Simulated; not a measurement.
# LaAs4Pt6, r2SCAN: a self-consistent calculation at fixed positions

Program: an electronic-structure code (development build), plane waves with its own PAW datasets. The cell is a known structure type with other elements put in, then strained and with its atoms displaced. It was generated, and needn't be a real material.

## Input

Lengths are in Å, energies in eV and positions fractional. Keys for the starting density, mixing and convergence are left out.

```yaml
crystal:
  lattice:
    - [7.039903, 0.032532, -0.067253]
    - [-3.491778, 6.148447, 0.069508]
    - [-0.03564, 0.021957, 3.817132]
  atoms:
    - { symbol: La, position: [0.978552, 0.998137, 0.009157] }
    - { symbol: As, position: [0.795219, 0.165287, 0.445729] }
    - { symbol: As, position: [0.379627, 0.215383, 0.453149] }
    - { symbol: As, position: [0.759939, 0.563917, 0.47584] }
    - { symbol: Pt, position: [0.544719, 0.477562, 0.008414] }
    - { symbol: Pt, position: [0.957157, 0.45853, 0.963742] }
    - { symbol: Pt, position: [0.522151, 0.029052, 0.999042] }
    - { symbol: As, position: [0.299912, 0.662591, 0.941979] }
    - { symbol: Pt, position: [0.237373, 0.808943, 0.4462] }
    - { symbol: Pt, position: [0.557643, 0.741645, 0.517333] }
    - { symbol: Pt, position: [0.194474, 0.430033, 0.492282] }
kpoints:
  mp_grid: { grid: [3, 3, 5], shift: [0.5, 0.0, 0.5] }
magnetization:
  spin_polarized: false
scf:
  occupations: { method: fermi_dirac }
  lower_state_search: "off"
hamiltonian:
  pseudopotentials: { kind: paw }
  xc: r2scan
basis:
  ecutwfc: 500
```

## Result

- Free energy: -100939.7428 eV per cell, -9176.3403 eV per atom (its zero depends on the PAW datasets)
- Energy extrapolated to zero smearing: -100939.6430 eV per cell
- Valence electrons: 179
- k-points at the start of the run: 23
- Spin: not polarised

Electrons near each atom are the smooth valence density's integral over a sphere (radii in Å: La 1.40, As 1.40, Pt 1.40). The spheres may overlap, only waves up to 11 Å⁻¹ are summed, and the values aren't ionic charges.

| Atom | Electrons |
|---|---|
| La 1 | 8.36 |
| As 2 | 14.66 |
| As 3 | 14.66 |
| As 4 | 14.93 |
| Pt 5 | 17.66 |
| Pt 6 | 17.61 |
| Pt 7 | 17.48 |
| As 8 | 16.11 |
| Pt 9 | 17.72 |
| Pt 10 | 17.82 |
| Pt 11 | 17.85 |

Long-wave Fourier components of the smooth valence density, as its integral over the cell times exp(-iG·r), in electrons:

| h k l | d, Å | Re | Im |
|---|---|---|---|
| 0 1 0 | 6.164 | -26.0 | 6.74 |
| 1 0 0 | 6.137 | -24.7 | -8.77 |
| 1 -1 0 | 6.088 | -21.8 | 12.9 |
| 0 0 1 | 3.816 | -16.4 | -6.38 |
| 1 1 0 | 3.563 | 1.45 | -8.37 |
| 1 -2 0 | 3.534 | -6.66 | 4.52 |
| 2 -1 0 | 3.519 | -6.83 | 15.1 |
| 1 -1 -1 | 3.266 | -5.10 | -1.78 |
| 0 1 1 | 3.262 | -8.07 | -6.86 |
| 1 0 -1 | 3.257 | -1.61 | 2.86 |
| 0 1 -1 | 3.228 | 3.70 | 5.33 |
| 1 0 1 | 3.225 | 0.58 | 4.91 |
| 1 -1 1 | 3.202 | -18.8 | -5.12 |
| 0 2 0 | 3.082 | 11.0 | -10.0 |

This state isn't known to be the ground state.
